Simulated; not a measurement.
# Fe2O2Br2, HSE06: a self-consistent calculation at fixed positions

Program: an electronic-structure code (development build), plane waves with its own PAW datasets. The cell is a known structure type with other elements put in, at an estimated volume. It was generated, and needn't be a real material.

## Input

Lengths are in Å, energies in eV and positions fractional. Keys for the starting density, mixing and convergence are left out.

```yaml
crystal:
  lattice:
    - [3.691052, 0.0, 0.0]
    - [0.0, 3.304836, 0.0]
    - [0.0, 0.0, 8.237645]
  atoms:
    - { symbol: Fe, position: [0.25, 0.25, 0.104], spin: 4.0 }
    - { symbol: Fe, position: [0.75, 0.75, 0.896], spin: -4.0 }
    - { symbol: O, position: [0.25, 0.75, 0.963] }
    - { symbol: O, position: [0.75, 0.25, 0.037] }
    - { symbol: Br, position: [0.25, 0.75, 0.328] }
    - { symbol: Br, position: [0.75, 0.25, 0.672] }
kpoints:
  mp_grid: { grid: [5, 5, 3], shift: [0, 0, 0] }
magnetization:
  spin_polarized: true
scf:
  occupations: { method: fermi_dirac }
hamiltonian:
  pseudopotentials: { kind: paw }
  xc: hse06
basis:
  ecutwfc: 420
```

## Result

- Free energy: -15664.8122 eV per cell, -2610.8020 eV per atom (its zero depends on the PAW datasets)
- Energy extrapolated to zero smearing: -15664.8122 eV per cell
- Valence electrons: 58
- k-points at the start of the run: 18
- Spin: collinear
- Total spin moment of the cell: about 0.0 μB

Electrons near each atom are the smooth valence density's integral over a sphere (radii in Å: Fe 1.40, O 0.95, Br 1.40). The spheres may overlap, only waves up to 11 Å⁻¹ are summed, and the values aren't ionic charges. The spin moments are the program's own, from other spheres that don't overlap.

| Atom | Electrons | Spin moment, μB |
|---|---|---|
| Fe 1 | 15.85 | 3.89 |
| Fe 2 | 15.85 | -3.89 |
| O 3 | 5.85 | -0.01 |
| O 4 | 5.85 | 0.01 |
| Br 5 | 6.18 | 0.19 |
| Br 6 | 6.18 | -0.19 |

Long-wave Fourier components of the smooth valence density, as its integral over the cell times exp(-iG·r), in electrons:

| h k l | d, Å | Re | Im |
|---|---|---|---|
| 0 0 1 | 8.238 | 29.2 | 0.00 |
| 0 0 2 | 4.119 | 11.0 | 0.00 |
| 1 0 1 | 3.368 | -18.2 | 0.00 |
| 1 0 -1 | 3.368 | 18.2 | 0.00 |
| 0 1 1 | 3.067 | -10.5 | 0.00 |
| 0 1 -1 | 3.067 | 10.5 | 0.00 |
| 1 0 2 | 2.749 | -12.8 | 0.00 |
| 1 0 -2 | 2.749 | 12.8 | 0.00 |
| 0 0 3 | 2.746 | 3.24 | 0.00 |
| 0 1 2 | 2.578 | -26.7 | 0.00 |
| 0 1 -2 | 2.578 | 26.7 | 0.00 |
| 1 1 0 | 2.462 | -8.35 | 0.00 |
| 1 -1 0 | 2.462 | 8.35 | 0.00 |
| 1 1 1 | 2.359 | -9.35 | 0.00 |

This state isn't known to be the ground state. A hybrid can settle in a wrong state on a partly filled d or f shell, so these values are doubtful.
